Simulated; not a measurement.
# Mo, a composed functional: a self-consistent calculation at fixed positions

Program: an electronic-structure code (development build), plane waves with its own PAW datasets. The system is an isolated atom, molecule or cluster in a periodic box.

## Input

Lengths are in Å, energies in eV and positions fractional. Keys for the starting density, mixing and convergence are left out.

```yaml
crystal:
  lattice:
    - [8.311712, 0.0, 0.0]
    - [0.0, 7.571027, 0.0]
    - [0.0, 0.0, 8.089628]
  atoms:
    - { symbol: Mo, position: [0.5, 0.5, 0.5], spin: 6.0 }
kpoints:
  mp_grid: { grid: [1, 1, 1], shift: [0.0, 0.0, 0.0] }
magnetization:
  spin_polarized: true
scf:
  occupations: { method: fermi_dirac }
hamiltonian:
  pseudopotentials: { kind: paw }
  xc: { exchange: { pbe: 0.78, rpbe: 0.22 }, correlation: pbesol }
basis:
  ecutwfc: 420
```

## Result

- Free energy: -4959.3218 eV per cell, -4959.3218 eV per atom (its zero depends on the PAW datasets)
- Energy extrapolated to zero smearing: -4959.3218 eV per cell
- Valence electrons: 14
- k-points at the start of the run: 1
- Spin: collinear
- Total spin moment of the cell: about 6.0 μB

Electrons near each atom are the smooth valence density's integral over a sphere (radii in Å: Mo 1.40). The spheres may overlap, only waves up to 11 Å⁻¹ are summed, and the values aren't ionic charges. The spin moments are the program's own, from other spheres that don't overlap.

| Atom | Electrons | Spin moment, μB |
|---|---|---|
| Mo 1 | 12.22 | 5.94 |

Long-wave Fourier components of the smooth valence density, as its integral over the cell times exp(-iG·r), in electrons:

| h k l | d, Å | Re | Im |
|---|---|---|---|
| 1 0 0 | 8.312 | -12.7 | 0.00 |
| 0 0 1 | 8.090 | -12.7 | 0.00 |
| 0 1 0 | 7.571 | -12.5 | 0.00 |
| 1 0 1 | 5.797 | 11.7 | 0.00 |
| 1 0 -1 | 5.797 | 11.7 | 0.00 |
| 1 1 0 | 5.597 | 11.5 | 0.00 |
| 1 -1 0 | 5.597 | 11.5 | 0.00 |
| 0 1 1 | 5.528 | 11.4 | 0.00 |
| 0 1 -1 | 5.528 | 11.4 | 0.00 |
| 1 1 1 | 4.603 | -10.6 | 0.00 |
| 1 1 -1 | 4.603 | -10.6 | 0.00 |
| 1 -1 1 | 4.603 | -10.6 | 0.00 |
| 1 -1 -1 | 4.603 | -10.6 | 0.00 |
| 2 0 0 | 4.156 | 10.0 | 0.00 |

This state isn't known to be the ground state.
